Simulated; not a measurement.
# Ni2Si2YbO3CrCe, a composed functional: a self-consistent calculation at fixed positions

Program: an electronic-structure code (development build), plane waves with its own PAW datasets. The cell is a stack of two films. It was generated, and needn't be a real material.

## Input

Lengths are in Å, energies in eV and positions fractional. Keys for the starting density, mixing and convergence are left out.

```yaml
crystal:
  lattice:
    - [3.95106, -0.050469, 0.007717]
    - [-0.050469, 3.847301, -0.048072]
    - [0.018278, -0.113858, 9.075353]
  atoms:
    - { symbol: Ni, position: [0.217921, 0.216153, 0.450968], spin: 2.0 }
    - { symbol: Ni, position: [0.707592, 0.704627, 0.447915], spin: -2.0 }
    - { symbol: Si, position: [0.712482, 0.208067, 0.319469] }
    - { symbol: Si, position: [0.724182, 0.203014, 0.064948] }
    - { symbol: Yb, position: [0.217914, 0.714188, 0.196027], spin: 1.0 }
    - { symbol: O, position: [0.390782, 0.551589, 0.680266] }
    - { symbol: O, position: [0.890477, 0.535506, 0.891766] }
    - { symbol: O, position: [0.387033, 0.051329, 0.889828] }
    - { symbol: Cr, position: [0.394476, 0.556686, 0.895855], spin: -3.0 }
    - { symbol: Ce, position: [0.904042, 0.050756, 0.679438], spin: 1.0 }
kpoints:
  mp_grid: { grid: [5, 5, 2], shift: [0.5, 0.0, 0.0] }
magnetization:
  spin_polarized: true
scf:
  occupations: { method: cold, width: 0.1162 }
hamiltonian:
  pseudopotentials: { kind: paw }
  xc: { exchange: { slater: 0.44, rpw86: 0.56 }, correlation: lyp }
basis:
  ecutwfc: 420
```

## Result

- Free energy: -38101.3391 eV per cell, -3810.1339 eV per atom (its zero depends on the PAW datasets)
- Energy extrapolated to zero smearing: -38101.3418 eV per cell
- Valence electrons: 112
- k-points at the start of the run: 26
- Spin: collinear
- Total spin moment of the cell: about -3.1 μB

Electrons near each atom are the smooth valence density's integral over a sphere (radii in Å: Ni 1.38, Si 1.40, Yb 1.40, O 0.95, Cr 1.40, Ce 1.40). The spheres may overlap, only waves up to 11 Å⁻¹ are summed, and the values aren't ionic charges. The spin moments are the program's own, from other spheres that don't overlap.

| Atom | Electrons | Spin moment, μB |
|---|---|---|
| Ni 1 | 17.84 | -0.01 |
| Ni 2 | 17.87 | 0.00 |
| Si 3 | 3.93 | 0.00 |
| Si 4 | 3.49 | 0.02 |
| Yb 5 | 22.19 | -0.08 |
| O 6 | 5.58 | -0.01 |
| O 7 | 5.69 | -0.03 |
| O 8 | 5.72 | -0.05 |
| Cr 9 | 14.33 | -2.04 |
| Ce 10 | 9.35 | -0.23 |

Long-wave Fourier components of the smooth valence density, as its integral over the cell times exp(-iG·r), in electrons:

| h k l | d, Å | Re | Im |
|---|---|---|---|
| 0 0 1 | 9.073 | -11.3 | -6.65 |
| 0 0 2 | 4.537 | 6.87 | 17.8 |
| 1 0 0 | 3.950 | -4.90 | -21.2 |
| 0 1 0 | 3.845 | -13.0 | 17.2 |
| 1 0 1 | 3.626 | -15.7 | -16.7 |
| 1 0 -1 | 3.617 | 5.61 | -3.51 |
| 0 1 -1 | 3.573 | -21.5 | 9.54 |
| 0 1 1 | 3.509 | 4.57 | 6.46 |
| 0 0 3 | 3.024 | -27.5 | -0.14 |
| 1 0 2 | 2.984 | -9.90 | 0.80 |
| 1 0 -2 | 2.974 | -0.05 | 20.7 |
| 0 1 -2 | 2.970 | -7.17 | -5.11 |
| 0 1 2 | 2.898 | 6.84 | -18.6 |
| 1 -1 0 | 2.792 | 13.6 | 7.50 |

This state isn't known to be the ground state. An open f shell has many self-consistent states, and a run often ends in a higher one.
